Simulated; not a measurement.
# CB2TbNi2, PBE: a self-consistent calculation at fixed positions

Program: an electronic-structure code (development build), plane waves with its own PAW datasets. The cell is strained, with displaced atoms. It was generated, and needn't be a real material.

## Input

Lengths are in Å, energies in eV and positions fractional. Keys for the starting density, mixing and convergence are left out.

```yaml
crystal:
  lattice:
    - [0.02995, 3.52574, -0.034586]
    - [3.529908, 0.02995, 0.043435]
    - [1.715965, 1.828776, -5.242739]
  atoms:
    - { symbol: C, position: [0.970594, 0.982459, 0.011449] }
    - { symbol: B, position: [0.120036, 0.153722, 0.731626] }
    - { symbol: B, position: [0.860386, 0.857545, 0.29097] }
    - { symbol: Tb, position: [0.503047, 0.48506, 0.985194] }
    - { symbol: Ni, position: [0.764265, 0.283924, 0.480155] }
    - { symbol: Ni, position: [0.225222, 0.746311, 0.50644] }
kpoints:
  mp_grid: { grid: [5, 5, 4], shift: [0.5, 0.5, 0.5] }
magnetization:
  spin_polarized: false
scf:
  occupations: { method: fermi_dirac }
  lower_state_search: "off"
hamiltonian:
  pseudopotentials: { kind: paw }
  xc: pbe
basis:
  ecutwfc: 420
```

## Result

- Free energy: -22183.5971 eV per cell, -3697.2662 eV per atom (its zero depends on the PAW datasets)
- Energy extrapolated to zero smearing: -22183.1984 eV per cell
- Valence electrons: 65
- k-points at the start of the run: 50
- Spin: not polarised

Electrons near each atom are the smooth valence density's integral over a sphere (radii in Å: C 1.06, B 1.15, Tb 1.40, Ni 1.38). The spheres may overlap, only waves up to 11 Å⁻¹ are summed, and the values aren't ionic charges.

| Atom | Electrons |
|---|---|
| C 1 | 4.30 |
| B 2 | 3.33 |
| B 3 | 3.49 |
| Tb 4 | 17.05 |
| Ni 5 | 18.16 |
| Ni 6 | 18.15 |

Long-wave Fourier components of the smooth valence density, as its integral over the cell times exp(-iG·r), in electrons:

| h k l | d, Å | Re | Im |
|---|---|---|---|
| 0 0 1 | 5.245 | -14.2 | -0.08 |
| 0 1 0 | 3.370 | -11.4 | -0.65 |
| 1 0 1 | 3.361 | -9.18 | -0.74 |
| 1 0 0 | 3.321 | -4.22 | 0.99 |
| 0 1 1 | 3.320 | -6.47 | -2.54 |
| 0 0 2 | 2.623 | 35.2 | 4.04 |
| 1 1 1 | 2.516 | -10.6 | 2.49 |
| 0 1 -1 | 2.515 | -4.95 | -0.38 |
| 1 0 2 | 2.507 | -10.7 | -1.53 |
| 1 -1 0 | 2.473 | -10.6 | -3.90 |
| 1 0 -1 | 2.458 | -14.4 | 1.41 |
| 0 1 2 | 2.454 | -7.88 | -2.48 |
| 1 1 0 | 2.271 | 32.6 | -0.22 |
| 1 1 2 | 2.265 | 32.9 | 3.08 |

This state isn't known to be the ground state.
